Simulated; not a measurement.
# F6KVCs2, PBEsol: a self-consistent calculation at fixed positions

Program: an electronic-structure code (development build), plane waves with its own PAW datasets. The cell is strained, with displaced atoms. It was generated, and needn't be a real material.

## Input

Lengths are in Å, energies in eV and positions fractional. Keys for the starting density, mixing and convergence are left out.

```yaml
crystal:
  lattice:
    - [-0.009284, 4.559223, 4.565543]
    - [4.623187, -0.089703, 4.645961]
    - [4.509162, 4.525617, 0.024322]
  atoms:
    - { symbol: F, position: [0.795796, 0.223297, 0.217707] }
    - { symbol: F, position: [0.212867, 0.793478, 0.202784] }
    - { symbol: F, position: [0.21501, 0.769879, 0.795549] }
    - { symbol: F, position: [0.787005, 0.228341, 0.762866] }
    - { symbol: F, position: [0.193311, 0.221205, 0.785794] }
    - { symbol: F, position: [0.789218, 0.786827, 0.215251] }
    - { symbol: K, position: [0.505577, 0.511018, 0.485139] }
    - { symbol: V, position: [0.009681, 0.998202, 0.990025] }
    - { symbol: Cs, position: [0.242435, 0.264464, 0.24293] }
    - { symbol: Cs, position: [0.740795, 0.753462, 0.755188] }
kpoints:
  mp_grid: { grid: [4, 4, 4], shift: [0.0, 0.0, 0.5] }
magnetization:
  spin_polarized: false
scf:
  occupations: { method: methfessel_paxton, width: 0.0156 }
  lower_state_search: "off"
hamiltonian:
  pseudopotentials: { kind: paw }
  xc: pbesol
basis:
  ecutwfc: 420
```

## Result

- Free energy: -20386.4900 eV per cell, -2038.6490 eV per atom (its zero depends on the PAW datasets)
- Energy extrapolated to zero smearing: -20386.4899 eV per cell
- Valence electrons: 82
- k-points at the start of the run: 32
- Spin: not polarised

Electrons near each atom are the smooth valence density's integral over a sphere (radii in Å: F 0.96, K 1.40, V 1.40, Cs 1.40). The spheres may overlap, only waves up to 11 Å⁻¹ are summed, and the values aren't ionic charges.

| Atom | Electrons |
|---|---|
| F 1 | 6.67 |
| F 2 | 6.70 |
| F 3 | 6.69 |
| F 4 | 6.67 |
| F 5 | 6.71 |
| F 6 | 6.69 |
| K 7 | 7.88 |
| V 8 | 12.85 |
| Cs 9 | 6.69 |
| Cs 10 | 6.68 |

Long-wave Fourier components of the smooth valence density, as its integral over the cell times exp(-iG·r), in electrons:

| h k l | d, Å | Re | Im |
|---|---|---|---|
| 0 1 0 | 5.402 | 10.6 | 0.39 |
| 1 0 0 | 5.278 | 13.8 | -0.21 |
| 1 1 1 | 5.263 | 12.0 | 0.36 |
| 0 0 1 | 5.226 | 12.6 | 0.11 |
| 1 1 0 | 4.592 | 20.5 | -2.54 |
| 1 0 1 | 4.586 | 20.1 | -1.81 |
| 0 1 1 | 4.569 | 19.9 | 1.84 |
| 1 -1 0 | 3.281 | 11.5 | 1.12 |
| 1 2 1 | 3.276 | 11.5 | -0.59 |
| 0 1 -1 | 3.264 | 11.5 | 1.06 |
| 2 1 1 | 3.226 | 12.4 | -2.47 |
| 1 0 -1 | 3.203 | 12.0 | -3.30 |
| 1 1 2 | 3.194 | 11.1 | 0.88 |
| 1 2 0 | 2.801 | -1.15 | 0.20 |

This state isn't known to be the ground state.
